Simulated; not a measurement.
# S4Nb2Na2, r2SCAN: a self-consistent calculation at fixed positions

Program: an electronic-structure code (development build), plane waves with its own PAW datasets. The cell is strained, with displaced atoms. It was generated, and needn't be a real material.

## Input

Lengths are in Å, energies in eV and positions fractional. Keys for the starting density, mixing and convergence are left out.

```yaml
crystal:
  lattice:
    - [1.628674, 2.917368, -0.005912]
    - [-1.687792, 2.9515, -0.002333]
    - [-0.015441, -0.020535, 14.393157]
  atoms:
    - { symbol: S, position: [0.312734, 0.341164, 0.138289] }
    - { symbol: S, position: [0.654751, 0.672121, 0.642862] }
    - { symbol: S, position: [0.305394, 0.369957, 0.355547] }
    - { symbol: S, position: [0.651567, 0.660355, 0.856324] }
    - { symbol: Nb, position: [0.970974, 0.013202, 0.246173] }
    - { symbol: Nb, position: [0.979191, 0.005178, 0.742751] }
    - { symbol: Na, position: [0.016146, 0.027296, 0.017346] }
    - { symbol: Na, position: [0.063626, 0.991626, 0.499647] }
kpoints:
  mp_grid: { grid: [6, 6, 2], shift: [0.5, 0.0, 0.0] }
magnetization:
  spin_polarized: false
scf:
  occupations: { method: fermi_dirac }
  lower_state_search: "off"
hamiltonian:
  pseudopotentials: { kind: paw }
  xc: r2scan
basis:
  ecutwfc: 500
```

## Result

- Free energy: -15738.6378 eV per cell, -1967.3297 eV per atom (its zero depends on the PAW datasets)
- Energy extrapolated to zero smearing: -15738.6348 eV per cell
- Valence electrons: 68
- k-points at the start of the run: 36
- Spin: not polarised

Electrons near each atom are the smooth valence density's integral over a sphere (radii in Å: S 1.32, Nb 1.40, Na 1.40). The spheres may overlap, only waves up to 11 Å⁻¹ are summed, and the values aren't ionic charges.

| Atom | Electrons |
|---|---|
| S 1 | 5.64 |
| S 2 | 5.69 |
| S 3 | 5.56 |
| S 4 | 5.48 |
| Nb 5 | 11.48 |
| Nb 6 | 11.53 |
| Na 7 | 8.43 |
| Na 8 | 8.36 |

Long-wave Fourier components of the smooth valence density, as the integral over the cell of the density times exp(-iG·r), in electrons:

| h k l | d, Å | Re | Im |
|---|---|---|---|
| 0 0 1 | 14.393 | -0.17 | -0.87 |
| 0 0 2 | 7.197 | -10.8 | -3.43 |
| 0 0 3 | 4.798 | 0.42 | -2.70 |
| 0 0 4 | 3.598 | 16.9 | -1.27 |
| 1 1 0 | 2.934 | 20.9 | -2.98 |
| 0 1 0 | 2.912 | 20.5 | -1.14 |
| 0 0 5 | 2.879 | -2.04 | -3.64 |
| 1 1 -1 | 2.877 | -6.69 | 0.78 |
| 1 1 1 | 2.873 | 6.43 | 0.02 |
| 1 0 0 | 2.862 | 20.6 | -1.78 |
| 0 1 1 | 2.855 | -6.83 | -2.08 |
| 0 1 -1 | 2.854 | 6.47 | -1.50 |
| 1 0 -1 | 2.809 | 6.34 | 3.21 |
| 1 0 1 | 2.805 | -5.92 | 0.33 |

This state isn't known to be the ground state.
